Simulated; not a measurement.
# AlCu2Mn, PBE: a self-consistent calculation at fixed positions

Program: an electronic-structure code (development build), plane waves with its own PAW datasets. The cell is strained, with displaced atoms. It was generated, and needn't be a real material.

## Input

Lengths are in Å, energies in eV and positions fractional. Keys for the starting density, mixing and convergence are left out.

```yaml
crystal:
  lattice:
    - [0.035941, 3.202451, 3.061256]
    - [3.09892, 0.079784, 3.017413]
    - [3.090957, 3.150644, 0.087748]
  atoms:
    - { symbol: Al, position: [0.004556, 0.986076, 0.994405] }
    - { symbol: Cu, position: [0.238507, 0.253686, 0.258241] }
    - { symbol: Cu, position: [0.742624, 0.7399, 0.761577] }
    - { symbol: Mn, position: [0.509849, 0.506772, 0.481944] }
kpoints:
  mp_grid: { grid: [5, 5, 5], shift: [0.0, 0.0, 0.0] }
magnetization:
  spin_polarized: false
scf:
  occupations: { method: fermi_dirac }
  lower_state_search: "off"
hamiltonian:
  pseudopotentials: { kind: paw }
  xc: pbe
basis:
  ecutwfc: 420
```

## Result

- Free energy: -17685.6121 eV per cell, -4421.4030 eV per atom (its zero depends on the PAW datasets)
- Energy extrapolated to zero smearing: -17685.4889 eV per cell
- Valence electrons: 56
- k-points at the start of the run: 63
- Spin: not polarised

Electrons near each atom are the smooth valence density's integral over a sphere (radii in Å: Al 1.40, Cu 1.40, Mn 1.40). The spheres may overlap, only waves up to 11 Å⁻¹ are summed, and the values aren't ionic charges.

| Atom | Electrons |
|---|---|
| Al 1 | 2.08 |
| Cu 2 | 18.60 |
| Cu 3 | 18.60 |
| Mn 4 | 14.31 |

Long-wave Fourier components of the smooth valence density, as its integral over the cell times exp(-iG·r), in electrons:

| h k l | d, Å | Re | Im |
|---|---|---|---|
| 1 1 1 | 3.621 | -9.97 | 0.01 |
| 1 0 0 | 3.565 | -10.1 | 0.71 |
| 0 1 0 | 3.498 | -11.8 | 0.55 |
| 0 0 1 | 3.484 | -10.1 | -1.28 |
| 1 0 1 | 3.134 | -18.4 | 0.65 |
| 0 1 1 | 3.077 | -18.3 | 2.08 |
| 1 1 0 | 2.993 | -18.2 | -3.38 |
| 2 1 1 | 2.212 | 32.5 | 1.43 |
| 1 1 2 | 2.205 | 32.4 | -0.11 |
| 1 -1 0 | 2.186 | 32.2 | 0.80 |
| 1 2 1 | 2.161 | 31.9 | 0.61 |
| 1 0 -1 | 2.130 | 31.3 | 1.51 |
| 0 1 -1 | 2.120 | 31.3 | 0.72 |
| 2 1 2 | 1.909 | -7.19 | -0.44 |

This state isn't known to be the ground state.
